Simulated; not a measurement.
# Fe2Yb4S8, r2SCAN: a self-consistent calculation at fixed positions

Program: an electronic-structure code (development build), plane waves with its own PAW datasets. The cell is strained, with displaced atoms. It was generated, and needn't be a real material.

## Input

Lengths are in Å, energies in eV and positions fractional. Keys for the starting density, mixing and convergence are left out.

```yaml
crystal:
  lattice:
    - [0.160995, 5.538233, 5.545143]
    - [5.510219, -0.068169, 5.774307]
    - [5.324591, 5.581768, 0.11746]
  atoms:
    - { symbol: Fe, position: [0.010711, 0.013245, 0.012576] }
    - { symbol: Fe, position: [0.228687, 0.252076, 0.265505] }
    - { symbol: Yb, position: [0.578104, 0.638617, 0.64237] }
    - { symbol: Yb, position: [0.145614, 0.629391, 0.646621] }
    - { symbol: Yb, position: [0.627315, 0.620415, 0.134797] }
    - { symbol: Yb, position: [0.619832, 0.129204, 0.647869] }
    - { symbol: S, position: [0.419364, 0.36622, 0.341268] }
    - { symbol: S, position: [0.380853, 0.884421, 0.869903] }
    - { symbol: S, position: [0.389716, 0.348299, 0.883894] }
    - { symbol: S, position: [0.908282, 0.364247, 0.874835] }
    - { symbol: S, position: [0.825175, 0.416727, 0.361435] }
    - { symbol: S, position: [0.831616, 0.884862, 0.88981] }
    - { symbol: S, position: [0.411836, 0.877923, 0.364667] }
    - { symbol: S, position: [0.90537, 0.863516, 0.365046] }
kpoints:
  mp_grid: { grid: [3, 3, 3], shift: [0.0, 0.0, 0.5] }
magnetization:
  spin_polarized: false
scf:
  occupations: { method: fermi_dirac, width: 0.083 }
  lower_state_search: standard
hamiltonian:
  pseudopotentials: { kind: paw }
  xc: r2scan
basis:
  ecutwfc: 500
```

## Result

- Free energy: -71456.1728 eV per cell, -5104.0123 eV per atom (its zero depends on the PAW datasets)
- Energy extrapolated to zero smearing: -71455.8820 eV per cell
- Valence electrons: 176
- k-points at the start of the run: 14
- Spin: not polarised

Electrons near each atom are the smooth valence density's integral over a sphere (radii in Å: Fe 1.40, Yb 1.40, S 1.32). The spheres may overlap, only waves up to 11 Å⁻¹ are summed, and the values aren't ionic charges.

| Atom | Electrons |
|---|---|
| Fe 1 | 15.39 |
| Fe 2 | 15.10 |
| Yb 3 | 22.07 |
| Yb 4 | 21.96 |
| Yb 5 | 22.21 |
| Yb 6 | 22.11 |
| S 7 | 5.29 |
| S 8 | 5.43 |
| S 9 | 5.49 |
| S 10 | 5.31 |
| S 11 | 5.48 |
| S 12 | 5.40 |
| S 13 | 5.41 |
| S 14 | 5.29 |

Long-wave Fourier components of the smooth valence density, as its integral over the cell times exp(-iG·r), in electrons:

| h k l | d, Å | Re | Im |
|---|---|---|---|
| 0 1 0 | 6.544 | -14.7 | 15.3 |
| 1 1 1 | 6.441 | -25.9 | -11.1 |
| 0 0 1 | 6.250 | -9.90 | 17.4 |
| 1 0 0 | 6.189 | -23.1 | 10.5 |
| 1 0 1 | 5.593 | 10.3 | -2.63 |
| 1 1 0 | 5.592 | 5.91 | -3.65 |
| 0 1 1 | 5.329 | -1.07 | -0.51 |
| 0 1 -1 | 3.994 | 25.4 | -3.46 |
| 1 2 1 | 3.986 | 24.2 | -6.87 |
| 2 1 1 | 3.916 | 27.7 | -10.2 |
| 1 -1 0 | 3.865 | 24.1 | 6.66 |
| 1 1 2 | 3.851 | 22.2 | -16.6 |
| 1 0 -1 | 3.741 | 22.3 | 10.7 |
| 1 2 0 | 3.439 | 31.0 | 38.1 |

This state isn't known to be the ground state.
